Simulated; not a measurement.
# O4F4In4, PBE: a self-consistent calculation at fixed positions

Program: an electronic-structure code (development build), plane waves with its own PAW datasets. The cell is strained, with displaced atoms. It was generated, and needn't be a real material.

## Input

Lengths are in Å, energies in eV and positions fractional. Keys for the starting density, mixing and convergence are left out.

```yaml
crystal:
  lattice:
    - [-4.261957, 0.069586, 3.715813]
    - [4.110158, 0.136279, 3.535612]
    - [-0.03525, 5.301752, 3.774664]
  atoms:
    - { symbol: O, position: [0.745077, 0.970543, 0.518872] }
    - { symbol: O, position: [0.003165, 0.242597, 0.992168] }
    - { symbol: O, position: [0.277077, 0.009091, 0.467015] }
    - { symbol: O, position: [0.985417, 0.74573, 0.024176] }
    - { symbol: F, position: [0.500822, 0.496608, 0.015533] }
    - { symbol: F, position: [0.985605, 0.502918, 0.488989] }
    - { symbol: F, position: [0.472837, 0.482112, 0.503173] }
    - { symbol: F, position: [0.48593, 0.973797, 0.01306] }
    - { symbol: In, position: [0.687027, 0.364252, 0.241367] }
    - { symbol: In, position: [0.072199, 0.922358, 0.253871] }
    - { symbol: In, position: [0.33722, 0.667305, 0.755859] }
    - { symbol: In, position: [0.90873, 0.071975, 0.749732] }
kpoints:
  mp_grid: { grid: [4, 4, 4], shift: [0.0, 0.5, 0.5] }
magnetization:
  spin_polarized: false
scf:
  occupations: { method: fermi_dirac }
  lower_state_search: "off"
hamiltonian:
  pseudopotentials: { kind: paw }
  xc: pbe
basis:
  ecutwfc: 420
```

## Result

- Free energy: -27896.5416 eV per cell, -2324.7118 eV per atom (its zero depends on the PAW datasets)
- Energy extrapolated to zero smearing: -27896.5415 eV per cell
- Valence electrons: 104
- k-points at the start of the run: 32
- Spin: not polarised

Electrons near each atom are the smooth valence density's integral over a sphere (radii in Å: O 0.95, F 0.96, In 1.40). The spheres may overlap, only waves up to 11 Å⁻¹ are summed, and the values aren't ionic charges.

| Atom | Electrons |
|---|---|
| O 1 | 5.68 |
| O 2 | 5.66 |
| O 3 | 5.61 |
| O 4 | 5.72 |
| F 5 | 6.73 |
| F 6 | 6.75 |
| F 7 | 6.73 |
| F 8 | 6.72 |
| In 9 | 11.68 |
| In 10 | 11.65 |
| In 11 | 11.44 |
| In 12 | 11.38 |

Long-wave Fourier components of the smooth valence density, as its integral over the cell times exp(-iG·r), in electrons:

| h k l | d, Å | Re | Im |
|---|---|---|---|
| 0 0 1 | 5.192 | 0.71 | -2.57 |
| 1 0 1 | 4.994 | 4.86 | -1.23 |
| 0 1 1 | 4.871 | -4.82 | 2.30 |
| 1 0 0 | 4.859 | 5.37 | 1.12 |
| 0 1 0 | 4.662 | 4.28 | 2.45 |
| 1 -1 0 | 4.183 | 2.65 | 0.18 |
| 1 1 1 | 3.619 | -1.36 | -1.98 |
| 1 -1 -1 | 3.286 | 29.9 | 0.87 |
| 1 -1 1 | 3.230 | -29.7 | 0.31 |
| 1 1 2 | 3.052 | -27.9 | 0.29 |
| 1 0 2 | 2.987 | -4.80 | 0.52 |
| 0 1 2 | 2.982 | -6.17 | 0.55 |
| 1 0 -1 | 2.901 | -6.02 | 1.61 |
| 1 1 0 | 2.892 | 26.3 | -1.52 |

This state isn't known to be the ground state.
